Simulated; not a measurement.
# PdH, PBE: a self-consistent calculation at fixed positions

Program: an electronic-structure code (development build), plane waves with its own PAW datasets. The cell is a slab in vacuum. It was generated, and needn't be a real material.

## Input

Lengths are in Å, energies in eV and positions fractional. Keys for the starting density, mixing and convergence are left out.

```yaml
crystal:
  lattice:
    - [2.851119, 0.0, 0.0]
    - [0.002114, -4.032452, 0.0]
    - [0.0, 0.0, 12.626036]
  atoms:
    - { symbol: Pd, position: [0.713138, 0.709954, 0.039497] }
    - { symbol: H, position: [0.682978, 0.244962, 0.063663] }
kpoints:
  mp_grid: { grid: [6, 5, 1], shift: [0.5, 0.5, 0.0] }
magnetization:
  spin_polarized: false
scf:
  occupations: { method: fermi_dirac }
  lower_state_search: "off"
hamiltonian:
  pseudopotentials: { kind: paw }
  xc: pbe
basis:
  ecutwfc: 420
```

## Result

- Free energy: -6986.5222 eV per cell, -3493.2611 eV per atom (its zero depends on the PAW datasets)
- Energy extrapolated to zero smearing: -6986.4710 eV per cell
- Valence electrons: 19
- k-points at the start of the run: 15
- Spin: not polarised

Electrons near each atom are the smooth valence density's integral over a sphere (radii in Å: Pd 1.40, H 0.66). The spheres may overlap, only waves up to 11 Å⁻¹ are summed, and the values aren't ionic charges.

| Atom | Electrons |
|---|---|
| Pd 1 | 16.91 |
| H 2 | 0.54 |

Long-wave Fourier components of the smooth valence density, as the integral over the cell of the density times exp(-iG·r), in electrons:

| h k l | d, Å | Re | Im |
|---|---|---|---|
| 0 0 1 | 12.626 | 17.9 | -4.69 |
| 0 0 2 | 6.313 | 14.8 | -8.35 |
| 0 0 3 | 4.209 | 10.7 | -10.4 |
| 0 1 0 | 4.032 | -3.49 | 12.6 |
| 0 1 1 | 3.841 | -0.38 | 12.8 |
| 0 1 -1 | 3.841 | -6.23 | 11.2 |
| 0 1 2 | 3.398 | 2.53 | 11.8 |
| 0 1 -2 | 3.398 | -8.13 | 8.78 |
| 0 0 4 | 3.156 | 6.59 | -10.8 |
| 0 1 3 | 2.912 | 4.78 | 9.79 |
| 0 1 -3 | 2.912 | -8.98 | 5.94 |
| 1 0 0 | 2.851 | -2.81 | 11.4 |
| 1 0 1 | 2.781 | 0.17 | 11.5 |
| 1 0 -1 | 2.781 | -5.47 | 10.1 |

This state isn't known to be the ground state.
